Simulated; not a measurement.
# Tb2Bi4Cl2O8Sn, r2SCAN: a self-consistent calculation at fixed positions

Program: an electronic-structure code (development build), plane waves with its own PAW datasets. The cell is a crystal's, with a point defect. It was generated, and needn't be a real material.

## Input

Lengths are in Å, energies in eV and positions fractional. Keys for the starting density, mixing and convergence are left out.

```yaml
crystal:
  lattice:
    - [7.892811, -0.090289, 0.024297]
    - [-0.045145, 3.984775, 0.006777]
    - [0.028031, 0.015638, 9.506435]
  atoms:
    - { symbol: Tb, position: [0.006484, 0.004973, 0.994487], spin: 6.0 }
    - { symbol: Tb, position: [0.49747, 0.041016, 0.000366], spin: -6.0 }
    - { symbol: Bi, position: [0.258468, 0.498747, 0.707604], spin: 0.0 }
    - { symbol: Bi, position: [0.734629, 0.546842, 0.698279], spin: 0.0 }
    - { symbol: Bi, position: [0.240952, 0.495052, 0.271609], spin: 0.0 }
    - { symbol: Bi, position: [0.762949, 0.513981, 0.277687], spin: 0.0 }
    - { symbol: Cl, position: [0.007227, 0.016577, 0.510269], spin: 0.0 }
    - { symbol: Cl, position: [0.476179, 0.017516, 0.506363], spin: 0.0 }
    - { symbol: O, position: [0.250822, 0.992693, 0.837241], spin: 0.0 }
    - { symbol: O, position: [0.755617, 0.000313, 0.839139], spin: 0.0 }
    - { symbol: O, position: [0.985185, 0.503448, 0.860467], spin: 0.0 }
    - { symbol: O, position: [0.513708, 0.513414, 0.811991], spin: 0.0 }
    - { symbol: O, position: [0.242414, 0.024336, 0.150588], spin: 0.0 }
    - { symbol: O, position: [0.75935, 0.991721, 0.164065], spin: 0.0 }
    - { symbol: O, position: [0.009274, 0.470094, 0.151138], spin: 0.0 }
    - { symbol: O, position: [0.489564, 0.46296, 0.157752], spin: 0.0 }
    - { symbol: Sn, position: [0.754736, 0.022278, 0.470783], spin: 0.0 }
kpoints:
  mp_grid: { grid: [3, 5, 2], shift: [0.0, 0.0, 0.5] }
magnetization:
  spin_polarized: true
scf:
  occupations: { method: fermi_dirac }
hamiltonian:
  pseudopotentials: { kind: paw }
  xc: r2scan
total_charge: -2
basis:
  ecutwfc: 500
```

## Result

- Free energy: -82292.3291 eV per cell, -4840.7252 eV per atom (its zero depends on the PAW datasets)
- Energy extrapolated to zero smearing: -82292.2060 eV per cell
- Valence electrons: 176
- k-points at the start of the run: 15
- Spin: collinear
- Total spin moment of the cell: about 0.1 μB

Electrons near each atom are the smooth valence density's integral over a sphere (radii in Å: Tb 1.40, Bi 1.40, Cl 1.28, O 0.95, Sn 1.40). The spheres may overlap, only waves up to 11 Å⁻¹ are summed, and the values aren't ionic charges. The spin moments are the program's own, from other spheres that don't overlap.

| Atom | Electrons | Spin moment, μB |
|---|---|---|
| Tb 1 | 16.71 | 5.89 |
| Tb 2 | 16.66 | -5.75 |
| Bi 3 | 12.68 | 0.00 |
| Bi 4 | 12.96 | 0.00 |
| Bi 5 | 12.81 | 0.00 |
| Bi 6 | 13.03 | 0.00 |
| Cl 7 | 6.62 | 0.00 |
| Cl 8 | 6.45 | 0.00 |
| O 9 | 5.66 | 0.00 |
| O 10 | 5.66 | 0.00 |
| O 11 | 5.63 | 0.00 |
| O 12 | 5.73 | 0.00 |
| O 13 | 5.72 | 0.00 |
| O 14 | 5.71 | -0.01 |
| O 15 | 5.72 | 0.00 |
| O 16 | 5.69 | 0.01 |
| Sn 17 | 13.29 | 0.00 |

Long-wave Fourier components of the smooth valence density, as its integral over the cell times exp(-iG·r), in electrons:

| h k l | d, Å | Re | Im |
|---|---|---|---|
| 0 0 1 | 9.506 | 22.6 | -1.53 |
| 1 0 0 | 7.891 | 1.16 | 11.1 |
| 1 0 1 | 6.090 | 3.35 | -16.7 |
| 1 0 -1 | 6.054 | 0.77 | -9.12 |
| 0 0 2 | 4.753 | -6.90 | -2.92 |
| 1 0 2 | 4.083 | -2.24 | 10.9 |
| 1 0 -2 | 4.061 | 8.29 | 4.47 |
| 0 1 0 | 3.984 | 7.30 | -4.90 |
| 2 0 0 | 3.946 | -13.2 | 1.21 |
| 0 1 1 | 3.679 | 11.6 | -3.66 |
| 0 1 -1 | 3.670 | 21.4 | -3.62 |
| 2 0 1 | 3.652 | 36.8 | 1.87 |
| 2 0 -1 | 3.636 | 34.3 | -4.63 |
| 1 -1 0 | 3.590 | 4.91 | 5.38 |

This state isn't known to be the ground state. An open f shell has many self-consistent states, and a run often ends in a higher one.
